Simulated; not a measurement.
# Cu2Al2S4, r2SCAN: a self-consistent calculation at fixed positions

Program: an electronic-structure code (development build), plane waves with its own PAW datasets. The cell is strained, with displaced atoms. It was generated, and needn't be a real material.

## Input

Lengths are in Å, energies in eV and positions fractional. Keys for the starting density, mixing and convergence are left out.

```yaml
crystal:
  lattice:
    - [0.077305, 5.121944, -0.013843]
    - [5.375545, 0.077305, -0.028977]
    - [2.754796, 2.613178, -5.368942]
  atoms:
    - { symbol: Cu, position: [0.015001, 0.004904, 0.998607] }
    - { symbol: Cu, position: [0.751303, 0.261871, 0.491645] }
    - { symbol: Al, position: [0.500868, 0.491992, 0.006494] }
    - { symbol: Al, position: [0.229735, 0.736541, 0.513027] }
    - { symbol: S, position: [0.384259, 0.399733, 0.762613] }
    - { symbol: S, position: [0.602672, 0.132822, 0.241082] }
    - { symbol: S, position: [0.882905, 0.863288, 0.747113] }
    - { symbol: S, position: [0.145896, 0.632072, 0.249001] }
kpoints:
  mp_grid: { grid: [4, 4, 4], shift: [0.5, 0.5, 0.0] }
magnetization:
  spin_polarized: false
scf:
  occupations: { method: methfessel_paxton, width: 0.0754 }
  lower_state_search: "off"
hamiltonian:
  pseudopotentials: { kind: paw }
  xc: r2scan
basis:
  ecutwfc: 500
```

## Result

- Free energy: -17973.8178 eV per cell, -2246.7272 eV per atom (its zero depends on the PAW datasets)
- Energy extrapolated to zero smearing: -17973.8178 eV per cell
- Valence electrons: 68
- k-points at the start of the run: 32
- Spin: not polarised

Electrons near each atom are the smooth valence density's integral over a sphere (radii in Å: Cu 1.40, Al 1.40, S 1.32). The spheres may overlap, only waves up to 11 Å⁻¹ are summed, and the values aren't ionic charges.

| Atom | Electrons |
|---|---|
| Cu 1 | 18.66 |
| Cu 2 | 18.59 |
| Al 3 | 2.76 |
| Al 4 | 2.57 |
| S 5 | 5.63 |
| S 6 | 5.59 |
| S 7 | 5.59 |
| S 8 | 5.61 |

Long-wave Fourier components of the smooth valence density, as the integral over the cell of the density times exp(-iG·r), in electrons:

| h k l | d, Å | Re | Im |
|---|---|---|---|
| 0 0 1 | 5.347 | 0.62 | -0.71 |
| 0 1 1 | 4.822 | 14.9 | 14.0 |
| 0 1 0 | 4.781 | 13.4 | -15.3 |
| 1 0 1 | 4.627 | 14.7 | -16.1 |
| 1 0 0 | 4.609 | 14.8 | 13.1 |
| 1 1 1 | 3.763 | -0.02 | -0.66 |
| 1 -1 0 | 3.654 | 0.05 | -2.62 |
| 1 1 2 | 3.093 | 29.7 | -12.2 |
| 1 1 0 | 3.061 | 31.0 | 8.02 |
| 1 -1 -1 | 3.022 | 30.3 | -11.5 |
| 1 -1 1 | 3.012 | 29.8 | 11.5 |
| 0 1 2 | 2.985 | 15.2 | -15.5 |
| 0 1 -1 | 2.956 | 16.4 | 13.5 |
| 1 0 2 | 2.933 | 13.6 | 13.3 |

This state isn't known to be the ground state.
